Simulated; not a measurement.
# H8Os8, PBE: a self-consistent calculation at fixed positions

Program: an electronic-structure code (development build), plane waves with its own PAW datasets. The cell is a known structure type with other elements put in, then strained and with its atoms displaced. It was generated, and needn't be a real material.

## Input

Lengths are in Å, energies in eV and positions fractional. Keys for the starting density, mixing and convergence are left out.

```yaml
crystal:
  lattice:
    - [-3.01279, 4.438395, 3.321618]
    - [3.59082, -4.435504, 3.371201]
    - [3.041413, 4.456806, -3.320001]
  atoms:
    - { symbol: H, position: [0.234935, 0.501872, 0.925511] }
    - { symbol: H, position: [0.430833, 0.011868, 0.241798] }
    - { symbol: H, position: [0.762986, 0.505968, 0.073714] }
    - { symbol: H, position: [0.567518, 0.9924, 0.756953] }
    - { symbol: H, position: [0.431748, 0.511664, 0.273604] }
    - { symbol: H, position: [0.757714, 0.976896, 0.41785] }
    - { symbol: H, position: [0.561532, 0.48086, 0.719315] }
    - { symbol: H, position: [0.241295, 0.023642, 0.589748] }
    - { symbol: Os, position: [0.22872, 0.495448, 0.735372] }
    - { symbol: Os, position: [0.233742, 0.002876, 0.234424] }
    - { symbol: Os, position: [0.778719, 0.509315, 0.271269] }
    - { symbol: Os, position: [0.76691, 0.997598, 0.763957] }
    - { symbol: Os, position: [0.238278, 0.521283, 0.275181] }
    - { symbol: Os, position: [0.758456, 0.980721, 0.223667] }
    - { symbol: Os, position: [0.749634, 0.476326, 0.722442] }
    - { symbol: Os, position: [0.246101, 0.030868, 0.782691] }
kpoints:
  mp_grid: { grid: [4, 4, 4], shift: [0.0, 0.5, 0.0] }
magnetization:
  spin_polarized: false
scf:
  occupations: { method: fermi_dirac }
  lower_state_search: "off"
hamiltonian:
  pseudopotentials: { kind: paw }
  xc: pbe
basis:
  ecutwfc: 420
```

## Result

- Free energy: -91157.2896 eV per cell, -5697.3306 eV per atom (its zero depends on the PAW datasets)
- Energy extrapolated to zero smearing: -91156.9851 eV per cell
- Valence electrons: 136
- k-points at the start of the run: 32
- Spin: not polarised

Electrons near each atom are the smooth valence density's integral over a sphere (radii in Å: H 0.66, Os 1.40). The spheres may overlap, only waves up to 11 Å⁻¹ are summed, and the values aren't ionic charges.

| Atom | Electrons |
|---|---|
| H 1 | 1.36 |
| H 2 | 1.27 |
| H 3 | 1.20 |
| H 4 | 1.20 |
| H 5 | 1.18 |
| H 6 | 1.21 |
| H 7 | 1.31 |
| H 8 | 1.31 |
| Os 9 | 14.82 |
| Os 10 | 14.80 |
| Os 11 | 14.77 |
| Os 12 | 14.77 |
| Os 13 | 14.76 |
| Os 14 | 14.77 |
| Os 15 | 14.81 |
| Os 16 | 14.82 |

Long-wave Fourier components of the smooth valence density, as its integral over the cell times exp(-iG·r), in electrons:

| h k l | d, Å | Re | Im |
|---|---|---|---|
| 1 0 0 | 5.346 | 5.83 | -0.13 |
| 0 1 -1 | 5.345 | 3.16 | -0.01 |
| 0 0 1 | 5.318 | -0.16 | -0.01 |
| 1 -1 0 | 5.286 | 0.90 | -0.04 |
| 0 1 0 | 4.936 | -0.07 | -0.79 |
| 1 0 -1 | 4.493 | 0.12 | 0.45 |
| 1 -1 1 | 4.447 | 0.53 | 1.52 |
| 1 1 -1 | 3.344 | -0.30 | -0.71 |
| 1 0 1 | 3.312 | 0.07 | -2.51 |
| 1 -1 -1 | 3.302 | 1.82 | -1.05 |
| 1 -2 1 | 3.296 | -0.29 | -0.22 |
| 0 1 -2 | 3.167 | 0.11 | 0.58 |
| 2 -1 0 | 3.154 | -0.15 | 0.64 |
| 1 1 0 | 2.933 | -2.44 | 0.38 |

This state isn't known to be the ground state.
